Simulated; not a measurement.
# SnSiSc3, r2SCAN with spin-orbit coupling: a self-consistent calculation at fixed positions

Program: an electronic-structure code (development build), plane waves with its own PAW datasets. The cell is a known structure type with other elements put in, at an estimated volume. It was generated, and needn't be a real material.

## Input

Lengths are in Å, energies in eV and positions fractional. Keys for the starting density, mixing and convergence are left out.

```yaml
crystal:
  lattice:
    - [4.761216, 0.0, 0.0]
    - [0.0, 4.761216, 0.0]
    - [0.0, 0.0, 4.761216]
  atoms:
    - { symbol: Sn, position: [0.0, 0.0, 0.0] }
    - { symbol: Si, position: [0.5, 0.5, 0.5] }
    - { symbol: Sc, position: [0.0, 0.5, 0.5] }
    - { symbol: Sc, position: [0.5, 0.0, 0.5] }
    - { symbol: Sc, position: [0.5, 0.5, 0.0] }
kpoints:
  mp_grid: { grid: [4, 4, 4], shift: [0.5, 0.5, 0.5] }
magnetization:
  noncollinear: true
  spin_orbit: true
scf:
  occupations: { method: fermi_dirac }
hamiltonian:
  pseudopotentials: { kind: paw_fr }
  xc: r2scan
basis:
  ecutwfc: 500
```

## Result

- Free energy: -13089.0234 eV per cell, -2617.8047 eV per atom (its zero depends on the PAW datasets)
- Energy extrapolated to zero smearing: -13088.9872 eV per cell
- Valence electrons: 51
- k-points at the start of the run: 4
- Spin: spinor wavefunctions, with every site's spin moment under 0.01 μB

Electrons near each atom are the smooth valence density's integral over a sphere (radii in Å: Sn 1.40, Si 1.40, Sc 1.40). The spheres may overlap, only waves up to 11 Å⁻¹ are summed, and the values aren't ionic charges.

| Atom | Electrons |
|---|---|
| Sn 1 | 12.24 |
| Si 2 | 4.24 |
| Sc 3 | 9.70 |
| Sc 4 | 9.70 |
| Sc 5 | 9.70 |

Long-wave Fourier components of the smooth valence density, as its integral over the cell times exp(-iG·r), in electrons:

| h k l | d, Å | Re | Im |
|---|---|---|---|
| 0 0 1 | 4.761 | -0.13 | 0.00 |
| 0 1 0 | 4.761 | -0.13 | 0.00 |
| 1 0 0 | 4.761 | -0.13 | 0.00 |
| 0 1 1 | 3.367 | 3.78 | 0.00 |
| 0 1 -1 | 3.367 | 3.78 | 0.00 |
| 1 0 1 | 3.367 | 3.78 | 0.00 |
| 1 0 -1 | 3.367 | 3.78 | 0.00 |
| 1 1 0 | 3.367 | 3.78 | 0.00 |
| 1 -1 0 | 3.367 | 3.78 | 0.00 |
| 1 1 1 | 2.749 | 24.1 | 0.00 |
| 1 1 -1 | 2.749 | 24.1 | 0.00 |
| 1 -1 1 | 2.749 | 24.1 | 0.00 |
| 1 -1 -1 | 2.749 | 24.1 | 0.00 |
| 0 0 2 | 2.381 | 21.9 | 0.00 |

This state isn't known to be the ground state.
